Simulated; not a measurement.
# HfS2, r2SCAN: a self-consistent calculation at fixed positions

Program: an electronic-structure code (development build), plane waves with its own PAW datasets. The cell is a known structure type with other elements put in, at an estimated volume. It was generated, and needn't be a real material.

## Input

Lengths are in Å, energies in eV and positions fractional. Keys for the starting density, mixing and convergence are left out.

```yaml
crystal:
  lattice:
    - [0.0, 3.079646, 3.079646]
    - [3.079646, 0.0, 3.079646]
    - [3.079646, 3.079646, 0.0]
  atoms:
    - { symbol: Hf, position: [0.0, 0.0, 0.0] }
    - { symbol: S, position: [0.25, 0.25, 0.25] }
    - { symbol: S, position: [0.75, 0.75, 0.75] }
kpoints:
  mp_grid: { grid: [5, 5, 5], shift: [0.0, 0.0, 0.0] }
magnetization:
  spin_polarized: false
scf:
  occupations: { method: fermi_dirac }
  lower_state_search: "off"
hamiltonian:
  pseudopotentials: { kind: paw }
  xc: r2scan
basis:
  ecutwfc: 500
```

## Result

- Free energy: -17548.9425 eV per cell, -5849.6475 eV per atom (its zero depends on the PAW datasets)
- Energy extrapolated to zero smearing: -17548.9355 eV per cell
- Valence electrons: 38
- k-points at the start of the run: 10
- Spin: not polarised

Electrons near each atom are the smooth valence density's integral over a sphere (radii in Å: Hf 1.40, S 1.32). The spheres may overlap, only waves up to 11 Å⁻¹ are summed, and the values aren't ionic charges.

| Atom | Electrons |
|---|---|
| Hf 1 | 23.79 |
| S 2 | 5.53 |
| S 3 | 5.53 |

Long-wave Fourier components of the smooth valence density, as the integral over the cell of the density times exp(-iG·r), in electrons:

| h k l | d, Å | Re | Im |
|---|---|---|---|
| 0 0 1 | 3.556 | 19.1 | 0.00 |
| 0 1 0 | 3.556 | 19.1 | 0.00 |
| 1 0 0 | 3.556 | 19.1 | 0.00 |
| 1 1 1 | 3.556 | 19.1 | 0.00 |
| 0 1 1 | 3.080 | 11.9 | 0.00 |
| 1 0 1 | 3.080 | 11.9 | 0.00 |
| 1 1 0 | 3.080 | 11.9 | 0.00 |
| 0 1 -1 | 2.178 | 15.7 | 0.00 |
| 1 0 -1 | 2.178 | 15.7 | 0.00 |
| 1 1 2 | 2.178 | 15.7 | 0.00 |
| 1 2 1 | 2.178 | 15.7 | 0.00 |
| 1 -1 0 | 2.178 | 15.7 | 0.00 |
| 2 1 1 | 2.178 | 15.7 | 0.00 |
| 0 1 2 | 1.857 | 11.0 | 0.00 |

This state isn't known to be the ground state.
